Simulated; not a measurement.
# Y2S2B, r2SCAN: a self-consistent calculation at fixed positions

Program: an electronic-structure code (development build), plane waves with its own PAW datasets. The cell is a known structure type with other elements put in, at an estimated volume. It was generated, and needn't be a real material.

## Input

Lengths are in Å, energies in eV and positions fractional. Keys for the starting density, mixing and convergence are left out.

```yaml
crystal:
  lattice:
    - [4.253747, 0.0, 0.0]
    - [-2.126873, 3.683856, 0.0]
    - [0.0, 0.0, 7.099788]
  atoms:
    - { symbol: "Y", position: [0.3333, 0.6667, 0.26589] }
    - { symbol: "Y", position: [0.6667, 0.3333, 0.73411] }
    - { symbol: S, position: [0.3333, 0.6667, 0.63633] }
    - { symbol: S, position: [0.6667, 0.3333, 0.36367] }
    - { symbol: B, position: [0.0, 0.0, 0.0] }
kpoints:
  mp_grid: { grid: [5, 5, 3], shift: [0.0, 0.0, 0.5] }
magnetization:
  spin_polarized: false
scf:
  occupations: { method: fermi_dirac }
  lower_state_search: "off"
hamiltonian:
  pseudopotentials: { kind: paw }
  xc: r2scan
basis:
  ecutwfc: 500
```

## Result

- Free energy: -9691.5062 eV per cell, -1938.3012 eV per atom (its zero depends on the PAW datasets)
- Energy extrapolated to zero smearing: -9691.4204 eV per cell
- Valence electrons: 37
- k-points at the start of the run: 24
- Spin: not polarised

Electrons near each atom are the smooth valence density's integral over a sphere (radii in Å: Y 1.40, S 1.32, B 1.15). The spheres may overlap, only waves up to 11 Å⁻¹ are summed, and the values aren't ionic charges.

| Atom | Electrons |
|---|---|
| Y 1 | 8.96 |
| Y 2 | 8.96 |
| S 3 | 5.63 |
| S 4 | 5.63 |
| B 5 | 2.15 |

Long-wave Fourier components of the smooth valence density, as its integral over the cell times exp(-iG·r), in electrons:

| h k l | d, Å | Re | Im |
|---|---|---|---|
| 0 0 1 | 7.100 | -6.06 | 0.00 |
| 0 1 0 | 3.684 | -8.31 | 0.00 |
| 1 0 0 | 3.684 | -8.31 | 0.00 |
| 1 -1 0 | 3.684 | -8.32 | 0.00 |
| 0 0 2 | 3.550 | -11.5 | 0.00 |
| 0 1 1 | 3.270 | 9.91 | 0.00 |
| 0 1 -1 | 3.270 | -1.67 | 0.00 |
| 1 0 1 | 3.270 | -1.67 | 0.00 |
| 1 0 -1 | 3.270 | 9.91 | 0.00 |
| 1 -1 1 | 3.270 | 9.91 | 0.00 |
| 1 -1 -1 | 3.270 | -1.67 | 0.00 |
| 0 1 2 | 2.556 | 7.16 | 0.00 |
| 0 1 -2 | 2.556 | 3.56 | 0.00 |
| 1 0 2 | 2.556 | 3.56 | 0.00 |

This state isn't known to be the ground state.
